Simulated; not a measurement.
# Gd2Te8Ir2, PBE: a self-consistent calculation at fixed positions

Program: an electronic-structure code (development build), plane waves with its own PAW datasets. The cell is a known structure type with other elements put in, at an estimated volume. It was generated, and needn't be a real material.

## Input

Lengths are in Å, energies in eV and positions fractional. Keys for the starting density, mixing and convergence are left out.

```yaml
crystal:
  lattice:
    - [6.413116, 0.0, 0.0]
    - [0.0, 6.413116, 0.0]
    - [0.0, 0.0, 8.785819]
  atoms:
    - { symbol: Gd, position: [0.25, 0.25, 0.5] }
    - { symbol: Gd, position: [0.75, 0.75, 0.5] }
    - { symbol: Te, position: [0.60683, 0.10683, 0.30605] }
    - { symbol: Te, position: [0.39317, 0.60683, 0.30605] }
    - { symbol: Te, position: [0.89317, 0.39317, 0.30605] }
    - { symbol: Te, position: [0.10683, 0.89317, 0.30605] }
    - { symbol: Te, position: [0.60683, 0.39317, 0.69395] }
    - { symbol: Te, position: [0.39317, 0.89317, 0.69395] }
    - { symbol: Te, position: [0.89317, 0.10683, 0.69395] }
    - { symbol: Te, position: [0.10683, 0.60683, 0.69395] }
    - { symbol: Ir, position: [0.25, 0.25, 0.0] }
    - { symbol: Ir, position: [0.75, 0.75, 0.0] }
kpoints:
  mp_grid: { grid: [3, 3, 2], shift: [0.0, 0.0, 0.5] }
magnetization:
  spin_polarized: false
scf:
  occupations: { method: fermi_dirac }
  lower_state_search: "off"
hamiltonian:
  pseudopotentials: { kind: paw }
  xc: pbe
basis:
  ecutwfc: 420
```

## Result

- Free energy: -98353.9324 eV per cell, -8196.1610 eV per atom (its zero depends on the PAW datasets)
- Energy extrapolated to zero smearing: -98352.9357 eV per cell
- Valence electrons: 198
- k-points at the start of the run: 3
- Spin: not polarised

Electrons near each atom are the smooth valence density's integral over a sphere (radii in Å: Gd 1.40, Te 1.40, Ir 1.40). The spheres may overlap, only waves up to 11 Å⁻¹ are summed, and the values aren't ionic charges.

| Atom | Electrons |
|---|---|
| Gd 1 | 16.07 |
| Gd 2 | 16.07 |
| Te 3 | 14.18 |
| Te 4 | 14.18 |
| Te 5 | 14.18 |
| Te 6 | 14.18 |
| Te 7 | 14.18 |
| Te 8 | 14.18 |
| Te 9 | 14.18 |
| Te 10 | 14.18 |
| Ir 11 | 15.31 |
| Ir 12 | 15.31 |

Long-wave Fourier components of the smooth valence density, as its integral over the cell times exp(-iG·r), in electrons:

| h k l | d, Å | Re | Im |
|---|---|---|---|
| 0 0 1 | 8.786 | -42.3 | 0.00 |
| 1 1 0 | 4.535 | -16.1 | 0.00 |
| 1 -1 0 | 4.535 | 16.1 | 0.00 |
| 0 0 2 | 4.393 | -20.2 | 0.00 |
| 1 1 1 | 4.030 | -11.3 | 0.00 |
| 1 1 -1 | 4.030 | -11.3 | 0.00 |
| 1 -1 1 | 4.030 | 11.3 | 0.00 |
| 1 -1 -1 | 4.030 | 11.3 | 0.00 |
| 0 2 0 | 3.207 | -25.3 | 0.00 |
| 2 0 0 | 3.207 | -25.3 | 0.00 |
| 1 1 2 | 3.155 | -65.6 | 0.00 |
| 1 1 -2 | 3.155 | -65.6 | 0.00 |
| 1 -1 2 | 3.155 | 65.6 | 0.00 |
| 1 -1 -2 | 3.155 | 65.6 | 0.00 |

This state isn't known to be the ground state.
